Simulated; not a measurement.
# Ru5, a composed functional: a self-consistent calculation at fixed positions

Program: an electronic-structure code (development build), plane waves with its own PAW datasets. The cell is a crystal's, with a point defect. It was generated, and needn't be a real material.

## Input

Lengths are in Å, energies in eV and positions fractional. Keys for the starting density, mixing and convergence are left out.

```yaml
crystal:
  lattice:
    - [5.186052, -0.113677, 0.028028]
    - [-2.691474, 4.551962, 0.017883]
    - [0.022889, 0.030079, 4.163861]
  atoms:
    - { symbol: Ru, position: [0.324698, 0.666287, 0.00794] }
    - { symbol: Ru, position: [0.646134, 0.343111, 0.982439] }
    - { symbol: Ru, position: [0.523559, 0.996919, 0.490649] }
    - { symbol: Ru, position: [0.501202, 0.489186, 0.491982] }
    - { symbol: Ru, position: [0.989952, 0.510399, 0.47345] }
kpoints:
  mp_grid: { grid: [4, 4, 4], shift: [0.5, 0.0, 0.0] }
magnetization:
  spin_polarized: false
scf:
  occupations: { method: fermi_dirac }
  lower_state_search: "off"
hamiltonian:
  pseudopotentials: { kind: paw }
  xc:
    exchange: { pbe: { weight: 1.0, kappa: 0.812, mu: 0.1337 } }
    correlation: pbe
basis:
  ecutwfc: 420
```

## Result

- Free energy: -29073.1331 eV per cell, -5814.6266 eV per atom (its zero depends on the PAW datasets)
- Energy extrapolated to zero smearing: -29072.9582 eV per cell
- Valence electrons: 80
- k-points at the start of the run: 32
- Spin: not polarised

Electrons near each atom are the smooth valence density's integral over a sphere (radii in Å: Ru 1.40). The spheres may overlap, only waves up to 11 Å⁻¹ are summed, and the values aren't ionic charges.

| Atom | Electrons |
|---|---|
| Ru 1 | 15.18 |
| Ru 2 | 15.24 |
| Ru 3 | 15.31 |
| Ru 4 | 15.37 |
| Ru 5 | 15.42 |

Long-wave Fourier components of the smooth valence density, as its integral over the cell times exp(-iG·r), in electrons:

| h k l | d, Å | Re | Im |
|---|---|---|---|
| 1 -1 0 | 4.577 | -23.3 | -1.82 |
| 0 1 0 | 4.492 | -25.6 | 0.60 |
| 1 0 0 | 4.406 | -25.3 | 1.52 |
| 0 0 1 | 4.163 | -12.0 | -2.61 |
| 1 -1 1 | 3.084 | 2.27 | 1.00 |
| 0 1 1 | 3.076 | 0.77 | 1.39 |
| 1 -1 -1 | 3.076 | -0.31 | -2.24 |
| 1 0 1 | 3.052 | -1.58 | -4.09 |
| 0 1 -1 | 3.031 | -2.03 | -1.01 |
| 1 0 -1 | 3.001 | 0.60 | -2.10 |
| 1 -2 0 | 2.643 | 8.30 | 6.91 |
| 2 -1 0 | 2.591 | 7.68 | 0.09 |
| 1 1 0 | 2.545 | 8.25 | 2.45 |
| 2 -2 0 | 2.288 | 12.1 | -3.69 |

This state isn't known to be the ground state.
